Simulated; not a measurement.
# Bi2Te3Cl8S2, a composed functional: a self-consistent calculation at fixed positions

Program: an electronic-structure code (development build), plane waves with its own PAW datasets. The cell is a known structure type with other elements put in, at an estimated volume. It was generated, and needn't be a real material.

## Input

Lengths are in Å, energies in eV and positions fractional. Keys for the starting density, mixing and convergence are left out.

```yaml
crystal:
  lattice:
    - [0.0, 7.496908, 0.0]
    - [6.568357, -3.748454, 0.0]
    - [4.216159, 0.0, -8.404817]
  atoms:
    - { symbol: Bi, position: [0.12713, 0.25426, 0.57378] }
    - { symbol: Bi, position: [0.87287, 0.74574, 0.42622] }
    - { symbol: Te, position: [0.5, 0.5, 0.0] }
    - { symbol: Te, position: [0.0, 0.5, 0.0] }
    - { symbol: Te, position: [0.5, 0.0, 0.0] }
    - { symbol: Cl, position: [0.7562, 0.0, 0.5] }
    - { symbol: Cl, position: [0.2438, 0.0, 0.5] }
    - { symbol: Cl, position: [0.45995, 0.3861, 0.71297] }
    - { symbol: Cl, position: [0.07385, 0.6139, 0.28703] }
    - { symbol: Cl, position: [0.54005, 0.6139, 0.28703] }
    - { symbol: Cl, position: [0.92615, 0.3861, 0.71297] }
    - { symbol: Cl, position: [0.95081, 0.90162, 0.8506] }
    - { symbol: Cl, position: [0.04919, 0.09838, 0.1494] }
    - { symbol: S, position: [0.62487, 0.24974, 0.1249] }
    - { symbol: S, position: [0.37513, 0.75026, 0.8751] }
kpoints:
  mp_grid: { grid: [3, 3, 2], shift: [0.0, 0.0, 0.5] }
magnetization:
  spin_polarized: false
scf:
  occupations: { method: fermi_dirac }
  lower_state_search: "off"
hamiltonian:
  pseudopotentials: { kind: paw }
  xc: { exchange: { rpw86: 0.22, pbe: 0.78 }, correlation: lyp }
basis:
  ecutwfc: 420
```

## Result

- Free energy: -56251.5344 eV per cell, -3750.1023 eV per atom (its zero depends on the PAW datasets)
- Energy extrapolated to zero smearing: -56251.3695 eV per cell
- Valence electrons: 146
- k-points at the start of the run: 6
- Spin: not polarised

Electrons near each atom are the smooth valence density's integral over a sphere (radii in Å: Bi 1.40, Te 1.40, Cl 1.28, S 1.32). The spheres may overlap, only waves up to 11 Å⁻¹ are summed, and the values aren't ionic charges.

| Atom | Electrons |
|---|---|
| Bi 1 | 12.53 |
| Bi 2 | 12.53 |
| Te 3 | 14.03 |
| Te 4 | 14.03 |
| Te 5 | 14.06 |
| Cl 6 | 6.18 |
| Cl 7 | 6.18 |
| Cl 8 | 6.17 |
| Cl 9 | 6.17 |
| Cl 10 | 6.17 |
| Cl 11 | 6.17 |
| Cl 12 | 6.19 |
| Cl 13 | 6.19 |
| S 14 | 5.48 |
| S 15 | 5.48 |

Long-wave Fourier components of the smooth valence density, as its integral over the cell times exp(-iG·r), in electrons:

| h k l | d, Å | Re | Im |
|---|---|---|---|
| 0 0 1 | 8.405 | 16.3 | 0.00 |
| 0 1 1 | 6.325 | -1.30 | 0.00 |
| 1 0 0 | 6.319 | 7.54 | 0.00 |
| 1 -1 0 | 6.319 | 7.54 | 0.00 |
| 0 1 0 | 5.871 | -10.4 | 0.00 |
| 1 0 1 | 5.763 | -19.4 | 0.00 |
| 1 -1 -1 | 5.763 | -19.4 | 0.00 |
| 1 0 -1 | 4.551 | -30.5 | 0.00 |
| 1 -1 1 | 4.551 | -30.5 | 0.00 |
| 0 1 2 | 4.504 | -27.6 | 0.00 |
| 0 0 2 | 4.202 | 36.6 | 0.00 |
| 0 1 -1 | 4.038 | -23.9 | 0.00 |
| 1 0 2 | 3.969 | -12.8 | 0.00 |
| 1 -1 -2 | 3.969 | -12.8 | 0.00 |

This state isn't known to be the ground state.
